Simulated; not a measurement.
# Tl3Pt3, r2SCAN: a self-consistent calculation at fixed positions

Program: an electronic-structure code (development build), plane waves with its own PAW datasets. The cell is a known structure type with other elements put in, at an estimated volume, with no exact symmetry. It was generated, and needn't be a real material.

## Input

Lengths are in Å, energies in eV and positions fractional. Keys for the starting density, mixing and convergence are left out.

```yaml
crystal:
  lattice:
    - [2.78789281, 4.84724722, 0.00254631]
    - [-2.80345482, 4.85623209, 0.00328608]
    - [-0.00061215, 0.00278758, 4.63263916]
  atoms:
    - { symbol: Tl, position: [0.465462, 0.51842, 0.949854] }
    - { symbol: Tl, position: [0.544648, 0.957193, 0.014742] }
    - { symbol: Tl, position: [0.003872, 0.515435, 0.991926] }
    - { symbol: Pt, position: [0.028823, 0.003776, 0.027745] }
    - { symbol: Pt, position: [0.315419, 0.346498, 0.48965] }
    - { symbol: Pt, position: [0.649848, 0.649978, 0.487137] }
kpoints:
  mp_grid: { grid: [4, 4, 4], shift: [0.0, 0.0, 0.5] }
magnetization:
  spin_polarized: false
scf:
  occupations: { method: fermi_dirac }
  lower_state_search: "off"
hamiltonian:
  pseudopotentials: { kind: paw }
  xc: r2scan
basis:
  ecutwfc: 500
```

## Result

- Free energy: -71981.1537 eV per cell, -11996.8590 eV per atom (its zero depends on the PAW datasets)
- Energy extrapolated to zero smearing: -71981.1144 eV per cell
- Valence electrons: 93
- k-points at the start of the run: 32
- Spin: not polarised

Electrons near each atom are the smooth valence density's integral over a sphere (radii in Å: Tl 1.40, Pt 1.40). The spheres may overlap, only waves up to 11 Å⁻¹ are summed, and the values aren't ionic charges.

| Atom | Electrons |
|---|---|
| Tl 1 | 11.69 |
| Tl 2 | 11.63 |
| Tl 3 | 11.68 |
| Pt 4 | 16.98 |
| Pt 5 | 16.94 |
| Pt 6 | 16.98 |

Long-wave Fourier components of the smooth valence density, as its integral over the cell times exp(-iG·r), in electrons:

| h k l | d, Å | Re | Im |
|---|---|---|---|
| 1 1 0 | 4.852 | -7.64 | -2.16 |
| 0 1 0 | 4.851 | -12.4 | 4.21 |
| 1 0 0 | 4.838 | -9.24 | -3.89 |
| 0 0 1 | 4.633 | 13.7 | -1.99 |
| 1 1 1 | 3.353 | 12.5 | 1.91 |
| 0 1 1 | 3.352 | 18.1 | -0.96 |
| 0 1 -1 | 3.349 | 18.1 | 8.00 |
| 1 1 -1 | 3.349 | 14.4 | -0.84 |
| 1 0 1 | 3.347 | 17.0 | -2.88 |
| 1 0 -1 | 3.345 | 16.1 | 1.91 |
| 1 2 0 | 2.804 | 23.5 | -2.67 |
| 2 1 0 | 2.796 | 23.0 | -2.19 |
| 1 -1 0 | 2.796 | 24.5 | 5.33 |
| 2 2 0 | 2.426 | 12.6 | -6.40 |

This state isn't known to be the ground state.
